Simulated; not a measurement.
# MnNiCo, PBE: a self-consistent calculation at fixed positions

Program: an electronic-structure code (development build), plane waves with its own PAW datasets. The cell is a known structure type with other elements put in, at an estimated volume. It was generated, and needn't be a real material.

## Input

Lengths are in Å, energies in eV and positions fractional. Keys for the starting density, mixing and convergence are left out.

```yaml
crystal:
  lattice:
    - [2.58596289, 0.0, 0.0]
    - [-1.29298145, 2.23950956, 0.0]
    - [0.0, 0.0, 6.33416095]
  atoms:
    - { symbol: Mn, position: [0.0, 0.0, 0.0], spin: 2.76, spin_axis: [0.0, 0.0, 1.0] }
    - { symbol: Ni, position: [0.333333333, 0.666666667, 0.333333333], spin: 1.23, spin_axis: [1.0, 0.0, 0.0] }
    - { symbol: Co, position: [0.666666667, 0.333333333, 0.666666667], spin: 1.84, spin_axis: [0.0, 0.0, -1.0] }
kpoints:
  mp_grid: { grid: [8, 8, 3], shift: [0.0, 0.0, 0.0] }
magnetization:
  noncollinear: true
  spin_orbit: false
scf:
  occupations: { method: fermi_dirac, width: 0.1365 }
hamiltonian:
  pseudopotentials: { kind: paw }
  xc: pbe
basis:
  ecutwfc: 420
```

## Result

The moments were held by a constraint that the input above leaves out: spin_locking {"lock_directions": true}.

- Free energy: -14864.3280 eV per cell, -4954.7760 eV per atom (its zero depends on the PAW datasets)
- Energy extrapolated to zero smearing: -14864.1645 eV per cell
- Valence electrons: 50
- k-points at the start of the run: 25
- Spin: spinor wavefunctions
- Total spin moment of the cell: about (0.0, 0.0, 0.6) μB

Electrons near each atom are the smooth valence density's integral over a sphere (radii in Å: Mn 1.40, Ni 1.38, Co 1.39). The spheres may overlap, only waves up to 11 Å⁻¹ are summed, and the values aren't ionic charges. The spin moments are the program's own, under a smooth weight round each atom that overlaps its neighbours', so an atom can show some of a neighbour's spin and they needn't add up to the total.

| Atom | Electrons | Spin moment (x, y, z), μB |
|---|---|---|
| Mn 1 | 14.70 | 0.00, 0.00, 1.82 |
| Ni 2 | 17.75 | 0.00, 0.00, 0.01 |
| Co 3 | 16.74 | 0.00, 0.00, -1.36 |

Long-wave Fourier components of the smooth valence density, as its integral over the cell times exp(-iG·r), in electrons:

| h k l | d, Å | Re | Im |
|---|---|---|---|
| 0 0 1 | 6.334 | -2.60 | -0.89 |
| 0 0 2 | 3.167 | -2.71 | 0.91 |
| 0 1 0 | 2.240 | -2.62 | 0.84 |
| 1 0 0 | 2.240 | -2.62 | -0.84 |
| 1 -1 0 | 2.240 | -2.62 | 0.84 |
| 0 1 1 | 2.111 | 28.7 | 0.00 |
| 0 1 -1 | 2.111 | -2.60 | -0.82 |
| 1 0 1 | 2.111 | -2.60 | 0.82 |
| 1 0 -1 | 2.111 | 28.7 | 0.00 |
| 1 -1 1 | 2.111 | 28.7 | 0.00 |
| 1 -1 -1 | 2.111 | -2.60 | -0.82 |
| 0 0 3 | 2.111 | 28.8 | 0.00 |
| 0 1 2 | 1.829 | -2.44 | -0.75 |
| 0 1 -2 | 1.829 | 25.2 | 0.00 |
